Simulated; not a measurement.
# Cs2Ho2Zn2P6, r2SCAN: a self-consistent calculation at fixed positions

Program: an electronic-structure code (development build), plane waves with its own PAW datasets. The cell is a known structure type with other elements put in, then strained and with its atoms displaced. It was generated, and needn't be a real material.

## Input

Lengths are in Å, energies in eV and positions fractional. Keys for the starting density, mixing and convergence are left out.

```yaml
crystal:
  lattice:
    - [3.852133, -0.000333, 0.0002]
    - [1.926693, -7.241526, 0.002284]
    - [-0.000532, 0.003082, -10.219499]
  atoms:
    - { symbol: Cs, position: [0.659222, 0.529513, 0.761493] }
    - { symbol: Cs, position: [0.211128, 0.496695, 0.232667] }
    - { symbol: Ho, position: [0.930044, 0.998668, 0.022036] }
    - { symbol: Ho, position: [0.03254, 0.007837, 0.469837] }
    - { symbol: Zn, position: [0.483285, 0.087788, 0.762969] }
    - { symbol: Zn, position: [0.457059, 0.974203, 0.245172] }
    - { symbol: P, position: [0.404008, 0.23644, 0.957689] }
    - { symbol: P, position: [0.750964, 0.745576, 0.413402] }
    - { symbol: P, position: [0.632084, 0.778601, 0.060336] }
    - { symbol: P, position: [0.401697, 0.248034, 0.572595] }
    - { symbol: P, position: [0.017404, 0.870948, 0.731041] }
    - { symbol: P, position: [0.936041, 0.114219, 0.258995] }
kpoints:
  mp_grid: { grid: [5, 3, 2], shift: [0.0, 0.5, 0.5] }
magnetization:
  spin_polarized: false
scf:
  occupations: { method: fermi_dirac }
  lower_state_search: standard
hamiltonian:
  pseudopotentials: { kind: paw }
  xc: r2scan
total_charge: -1
basis:
  ecutwfc: 500
```

## Result

- Free energy: -45226.7415 eV per cell, -3768.8951 eV per atom (its zero depends on the PAW datasets)
- Energy extrapolated to zero smearing: -45226.4290 eV per cell
- Valence electrons: 115
- k-points at the start of the run: 15
- Spin: not polarised

Electrons near each atom are the smooth valence density's integral over a sphere (radii in Å: Cs 1.40, Ho 1.40, Zn 1.40, P 1.39). The spheres may overlap, only waves up to 11 Å⁻¹ are summed, and the values aren't ionic charges.

| Atom | Electrons |
|---|---|
| Cs 1 | 6.76 |
| Cs 2 | 6.78 |
| Ho 3 | 19.42 |
| Ho 4 | 19.28 |
| Zn 5 | 11.69 |
| Zn 6 | 12.03 |
| P 7 | 4.61 |
| P 8 | 4.44 |
| P 9 | 4.75 |
| P 10 | 4.45 |
| P 11 | 4.41 |
| P 12 | 5.24 |

Long-wave Fourier components of the smooth valence density, as its integral over the cell times exp(-iG·r), in electrons:

| h k l | d, Å | Re | Im |
|---|---|---|---|
| 0 0 1 | 10.220 | 2.75 | -7.42 |
| 0 1 0 | 7.241 | 51.5 | -3.41 |
| 0 1 -1 | 5.910 | -6.07 | 8.25 |
| 0 1 1 | 5.907 | 7.34 | -7.25 |
| 0 0 2 | 5.110 | 3.62 | 1.58 |
| 0 1 -2 | 4.176 | 18.4 | -1.08 |
| 0 1 2 | 4.174 | 19.1 | 3.18 |
| 1 1 0 | 3.723 | 8.80 | 6.75 |
| 1 0 0 | 3.723 | 8.41 | 1.81 |
| 0 2 0 | 3.621 | 41.3 | -7.57 |
| 1 1 -1 | 3.498 | 2.04 | 10.9 |
| 1 0 1 | 3.498 | -8.34 | -0.16 |
| 1 1 1 | 3.498 | -6.55 | 7.59 |
| 1 0 -1 | 3.498 | -0.02 | 17.1 |

This state isn't known to be the ground state.
